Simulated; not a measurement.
# SnTl2Cl6, PBE: a self-consistent calculation at fixed positions

Program: an electronic-structure code (development build), plane waves with its own PAW datasets. The cell is a slab in vacuum. It was generated, and needn't be a real material.

## Input

Lengths are in Å, energies in eV and positions fractional. Keys for the starting density, mixing and convergence are left out.

```yaml
crystal:
  lattice:
    - [6.967222, 0.0, 0.0]
    - [3.420954, -6.052839, 0.0]
    - [0.0, 0.0, 19.82949212]
  atoms:
    - { symbol: Sn, position: [0.16058, 0.178615, 0.4975596] }
    - { symbol: Tl, position: [0.485096, 0.505688, 0.5702916] }
    - { symbol: Tl, position: [0.823151, 0.838252, 0.42865445] }
    - { symbol: Cl, position: [0.998718, 0.502129, 0.56700038] }
    - { symbol: Cl, position: [0.320054, 0.33812, 0.4387859] }
    - { symbol: Cl, position: [0.336323, 0.847139, 0.42946245] }
    - { symbol: Cl, position: [0.993196, 0.001857, 0.57134555] }
    - { symbol: Cl, position: [0.465625, 0.019433, 0.56555017] }
    - { symbol: Cl, position: [0.837961, 0.339671, 0.43571057] }
kpoints:
  mp_grid: { grid: [3, 3, 1], shift: [0.0, 0.0, 0.0] }
magnetization:
  spin_polarized: false
scf:
  occupations: { method: fermi_dirac }
  lower_state_search: "off"
hamiltonian:
  pseudopotentials: { kind: paw }
  xc: pbe
efield:
  axis: 3
  dipole_correction: true
basis:
  ecutwfc: 420
```

## Result

- Free energy: -35397.7695 eV per cell, -3933.0855 eV per atom (its zero depends on the PAW datasets)
- Energy extrapolated to zero smearing: -35397.7695 eV per cell
- Valence electrons: 82
- k-points at the start of the run: 5
- Spin: not polarised

Electrons near each atom are the smooth valence density's integral over a sphere (radii in Å: Sn 1.40, Tl 1.40, Cl 1.28). The spheres may overlap, only waves up to 11 Å⁻¹ are summed, and the values aren't ionic charges.

| Atom | Electrons |
|---|---|
| Sn 1 | 12.61 |
| Tl 2 | 11.07 |
| Tl 3 | 11.07 |
| Cl 4 | 6.25 |
| Cl 5 | 6.32 |
| Cl 6 | 6.23 |
| Cl 7 | 6.19 |
| Cl 8 | 6.29 |
| Cl 9 | 6.27 |

Long-wave Fourier components of the smooth valence density, as its integral over the cell times exp(-iG·r), in electrons:

| h k l | d, Å | Re | Im |
|---|---|---|---|
| 0 0 1 | 19.829 | -74.5 | 0.05 |
| 0 0 2 | 9.915 | 54.7 | 0.01 |
| 0 0 3 | 6.610 | -28.5 | -0.24 |
| 1 0 0 | 6.066 | 4.04 | -7.81 |
| 0 1 0 | 6.053 | 3.11 | -7.05 |
| 1 1 0 | 6.011 | -5.34 | -6.44 |
| 1 0 1 | 5.800 | -1.59 | 5.09 |
| 1 0 -1 | 5.800 | -6.63 | 10.8 |
| 0 1 1 | 5.789 | -1.02 | 3.96 |
| 0 1 -1 | 5.789 | -5.18 | 11.0 |
| 1 1 1 | 5.753 | 6.54 | 10.6 |
| 1 1 -1 | 5.753 | 4.46 | 2.71 |
| 1 0 2 | 5.174 | -0.01 | -3.27 |
| 1 0 -2 | 5.174 | 8.65 | -13.4 |

This state isn't known to be the ground state.
